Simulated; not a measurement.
# O8TaRb3, PBE: a self-consistent calculation at fixed positions

Program: an electronic-structure code (development build), plane waves with its own PAW datasets. The cell is strained, with displaced atoms. It was generated, and needn't be a real material.

## Input

Lengths are in Å, energies in eV and positions fractional. Keys for the starting density, mixing and convergence are left out.

```yaml
crystal:
  lattice:
    - [-3.565647, 3.454733, 3.974814]
    - [3.500147, -3.566126, 4.014963]
    - [3.573126, 3.573605, -4.072266]
  atoms:
    - { symbol: O, position: [0.319325, 0.309947, 0.219814] }
    - { symbol: O, position: [0.678733, 0.948859, 0.009693] }
    - { symbol: O, position: [0.065712, 0.017465, 0.71631] }
    - { symbol: O, position: [0.922178, 0.644114, 0.007749] }
    - { symbol: Ta, position: [0.008934, 0.976766, 0.950817] }
    - { symbol: Rb, position: [0.49211, 0.507875, 0.001057] }
    - { symbol: O, position: [0.26098, 0.284432, 0.45022] }
    - { symbol: O, position: [0.707854, 0.151313, 0.968832] }
    - { symbol: O, position: [0.854478, 0.891618, 0.601144] }
    - { symbol: O, position: [0.19492, 0.714682, 0.011365] }
    - { symbol: Rb, position: [0.729787, 0.242659, 0.482717] }
    - { symbol: Rb, position: [0.224199, 0.739815, 0.437794] }
kpoints:
  mp_grid: { grid: [4, 4, 4], shift: [0.5, 0.5, 0.0] }
magnetization:
  spin_polarized: false
scf:
  occupations: { method: fermi_dirac }
  lower_state_search: "off"
hamiltonian:
  pseudopotentials: { kind: paw }
  xc: pbe
basis:
  ecutwfc: 420
```

## Result

- Free energy: -24263.1492 eV per cell, -2021.9291 eV per atom (its zero depends on the PAW datasets)
- Energy extrapolated to zero smearing: -24263.1274 eV per cell
- Valence electrons: 88
- k-points at the start of the run: 32
- Spin: not polarised

Electrons near each atom are the smooth valence density's integral over a sphere (radii in Å: O 0.95, Ta 1.40, Rb 1.40). The spheres may overlap, only waves up to 11 Å⁻¹ are summed, and the values aren't ionic charges.

| Atom | Electrons |
|---|---|
| O 1 | 5.56 |
| O 2 | 5.72 |
| O 3 | 6.70 |
| O 4 | 5.50 |
| Ta 5 | 11.91 |
| Rb 6 | 7.52 |
| O 7 | 5.39 |
| O 8 | 5.68 |
| O 9 | 6.65 |
| O 10 | 5.47 |
| Rb 11 | 7.50 |
| Rb 12 | 7.56 |

Long-wave Fourier components of the smooth valence density, as the integral over the cell of the density times exp(-iG·r), in electrons:

| h k l | d, Å | Re | Im |
|---|---|---|---|
| 0 1 -1 | 5.350 | 7.76 | -3.09 |
| 1 0 -1 | 5.338 | 11.3 | -3.76 |
| 0 1 0 | 5.253 | 13.1 | 0.98 |
| 1 0 0 | 5.204 | 11.7 | -1.57 |
| 0 0 1 | 4.989 | 15.2 | 1.17 |
| 1 -1 0 | 4.980 | 11.8 | -1.02 |
| 1 1 -1 | 3.993 | 1.68 | -3.00 |
| 1 -1 -1 | 3.536 | 2.16 | -5.58 |
| 1 -1 1 | 3.513 | 3.31 | 4.82 |
| 1 1 -2 | 3.166 | 9.95 | 7.60 |
| 0 2 -1 | 3.128 | 15.7 | -23.1 |
| 2 0 -1 | 3.103 | 11.1 | -15.2 |
| 1 1 0 | 3.071 | 15.1 | 19.6 |
| 1 0 -2 | 2.967 | -2.29 | 9.23 |

This state isn't known to be the ground state.
